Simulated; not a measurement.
# Rh3HoB2, PBE +U: a self-consistent calculation at fixed positions

Program: an electronic-structure code (development build), plane waves with its own PAW datasets. The cell is a known structure type with other elements put in, then strained and with its atoms displaced. It was generated, and needn't be a real material.

## Input

Lengths are in Å, energies in eV and positions fractional. Keys for the starting density, mixing and convergence are left out.

```yaml
crystal:
  lattice:
    - [5.243706, -0.035401, 0.062655]
    - [-2.652511, 4.800228, 0.126804]
    - [0.035892, 0.104602, 3.103248]
  atoms:
    - { symbol: Rh, position: [0.465434, 0.980289, 0.476792], spin: 1.0 }
    - { symbol: Rh, position: [0.49269, 0.471201, 0.422515], spin: -1.0 }
    - { symbol: Rh, position: [0.999814, 0.491699, 0.506326], spin: 1.0 }
    - { symbol: Ho, position: [0.987384, 0.980852, 0.962921], spin: -4.0 }
    - { symbol: B, position: [0.353993, 0.71838, 0.998479] }
    - { symbol: B, position: [0.688669, 0.361528, 0.962126] }
kpoints:
  mp_grid: { grid: [4, 4, 6], shift: [0.0, 0.0, 0.5] }
magnetization:
  spin_polarized: true
scf:
  occupations: { method: fermi_dirac, width: 0.0955 }
hamiltonian:
  pseudopotentials: { kind: paw }
  xc: pbe
  hubbard:
    projectors: all-electron-ortho-atomic
    sites: [{ species: Ho, l: f, u_eff: 3.73 }]
basis:
  ecutwfc: 420
```

## Result

- Free energy: -30842.6590 eV per cell, -5140.4432 eV per atom (its zero depends on the PAW datasets)
- Energy extrapolated to zero smearing: -30842.6256 eV per cell
- Valence electrons: 78
- k-points at the start of the run: 48
- Spin: collinear
- Total spin moment of the cell: about -4.0 μB

Electrons near each atom are the smooth valence density's integral over a sphere (radii in Å: Rh 1.40, Ho 1.40, B 1.15). The spheres may overlap, only waves up to 11 Å⁻¹ are summed, and the values aren't ionic charges. The spin moments are the program's own, from other spheres that don't overlap.

| Atom | Electrons | Spin moment, μB |
|---|---|---|
| Rh 1 | 16.82 | 0.01 |
| Rh 2 | 16.69 | 0.00 |
| Rh 3 | 16.77 | 0.00 |
| Ho 4 | 18.88 | -3.96 |
| B 5 | 3.20 | 0.00 |
| B 6 | 3.22 | 0.00 |

Eigenvalues of the Hubbard occupation matrices (spin up; spin down):

- Ho 4 4f: 0.02 0.02 0.02 0.04 1.00 1.00 1.00; 1.00 1.00 1.00 1.00 1.00 1.00 1.00

Long-wave Fourier components of the smooth valence density, as its integral over the cell times exp(-iG·r), in electrons:

| h k l | d, Å | Re | Im |
|---|---|---|---|
| 0 1 0 | 4.774 | 1.23 | 1.03 |
| 1 -1 0 | 4.623 | 0.57 | -3.46 |
| 1 0 0 | 4.568 | 1.24 | -1.97 |
| 0 0 1 | 3.097 | -15.4 | -2.79 |
| 1 -2 0 | 2.738 | 4.92 | 1.29 |
| 1 1 0 | 2.703 | 4.71 | -0.13 |
| 0 1 1 | 2.682 | 18.8 | 7.89 |
| 1 0 1 | 2.629 | 17.8 | 12.3 |
| 2 -1 0 | 2.621 | 4.23 | 4.59 |
| 1 -1 -1 | 2.587 | 21.2 | 1.67 |
| 1 -1 1 | 2.560 | 20.2 | 0.17 |
| 0 1 -1 | 2.522 | 19.2 | -2.65 |
| 1 0 -1 | 2.503 | 18.8 | -5.19 |
| 0 2 0 | 2.387 | 34.4 | 9.25 |

This state isn't known to be the ground state. An open f shell has many self-consistent states, and a run often ends in a higher one.
